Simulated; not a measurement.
# Pd4Sb4I4, a composed functional: a self-consistent calculation at fixed positions

Program: an electronic-structure code (development build), plane waves with its own PAW datasets. The cell is a known structure type with other elements put in, then strained and with its atoms displaced. It was generated, and needn't be a real material.

## Input

Lengths are in Å, energies in eV and positions fractional. Keys for the starting density, mixing and convergence are left out.

```yaml
crystal:
  lattice:
    - [8.525827, 0.052446, 0.102818]
    - [0.062357, 9.666422, -0.254965]
    - [0.049478, -0.103194, 3.993789]
  atoms:
    - { symbol: Pd, position: [0.842296, 0.046643, 0.236306] }
    - { symbol: Pd, position: [0.150251, 0.949256, 0.797499] }
    - { symbol: Pd, position: [0.329051, 0.44834, 0.198405] }
    - { symbol: Pd, position: [0.676479, 0.550639, 0.753313] }
    - { symbol: Sb, position: [0.119934, 0.118524, 0.27796] }
    - { symbol: Sb, position: [0.872207, 0.885234, 0.72156] }
    - { symbol: Sb, position: [0.620601, 0.379149, 0.252517] }
    - { symbol: Sb, position: [0.387128, 0.61646, 0.723477] }
    - { symbol: I, position: [0.500686, 0.834699, 0.203098] }
    - { symbol: I, position: [0.47689, 0.187181, 0.715307] }
    - { symbol: I, position: [0.005588, 0.673754, 0.238144] }
    - { symbol: I, position: [0.019141, 0.30828, 0.695234] }
kpoints:
  mp_grid: { grid: [2, 2, 5], shift: [0.0, 0.0, 0.5] }
magnetization:
  spin_polarized: false
scf:
  occupations: { method: methfessel_paxton, width: 0.0151 }
  lower_state_search: "off"
hamiltonian:
  pseudopotentials: { kind: paw }
  xc: { exchange: { slater: 0.6, rpbe: 0.4 }, correlation: pbe }
basis:
  ecutwfc: 420
```

## Result

- Free energy: -82469.0146 eV per cell, -6872.4179 eV per atom (its zero depends on the PAW datasets)
- Energy extrapolated to zero smearing: -82469.0147 eV per cell
- Valence electrons: 200
- k-points at the start of the run: 12
- Spin: not polarised

Electrons near each atom are the smooth valence density's integral over a sphere (radii in Å: Pd 1.40, Sb 1.40, I 1.40). The spheres may overlap, only waves up to 11 Å⁻¹ are summed, and the values aren't ionic charges.

| Atom | Electrons |
|---|---|
| Pd 1 | 17.40 |
| Pd 2 | 17.37 |
| Pd 3 | 17.28 |
| Pd 4 | 17.27 |
| Sb 5 | 13.32 |
| Sb 6 | 13.19 |
| Sb 7 | 13.08 |
| Sb 8 | 13.08 |
| I 9 | 15.01 |
| I 10 | 15.03 |
| I 11 | 15.01 |
| I 12 | 15.13 |

Long-wave Fourier components of the smooth valence density, as its integral over the cell times exp(-iG·r), in electrons:

| h k l | d, Å | Re | Im |
|---|---|---|---|
| 0 1 0 | 9.656 | 1.58 | -1.90 |
| 1 0 0 | 8.523 | 2.74 | -2.95 |
| 1 1 0 | 6.434 | 29.7 | 0.87 |
| 1 -1 0 | 6.347 | 39.0 | 0.34 |
| 0 2 0 | 4.828 | 19.2 | 0.97 |
| 2 0 0 | 4.262 | 26.4 | -0.42 |
| 1 2 0 | 4.226 | -1.06 | -0.35 |
| 1 -2 0 | 4.177 | 3.79 | 7.51 |
| 0 0 1 | 3.989 | 1.88 | -0.47 |
| 2 1 0 | 3.918 | -7.10 | 1.46 |
| 2 -1 0 | 3.879 | 17.3 | 2.41 |
| 0 1 -1 | 3.757 | 3.17 | 9.56 |
| 1 0 1 | 3.648 | -3.89 | -5.09 |
| 0 1 1 | 3.620 | -1.09 | 7.20 |

This state isn't known to be the ground state.
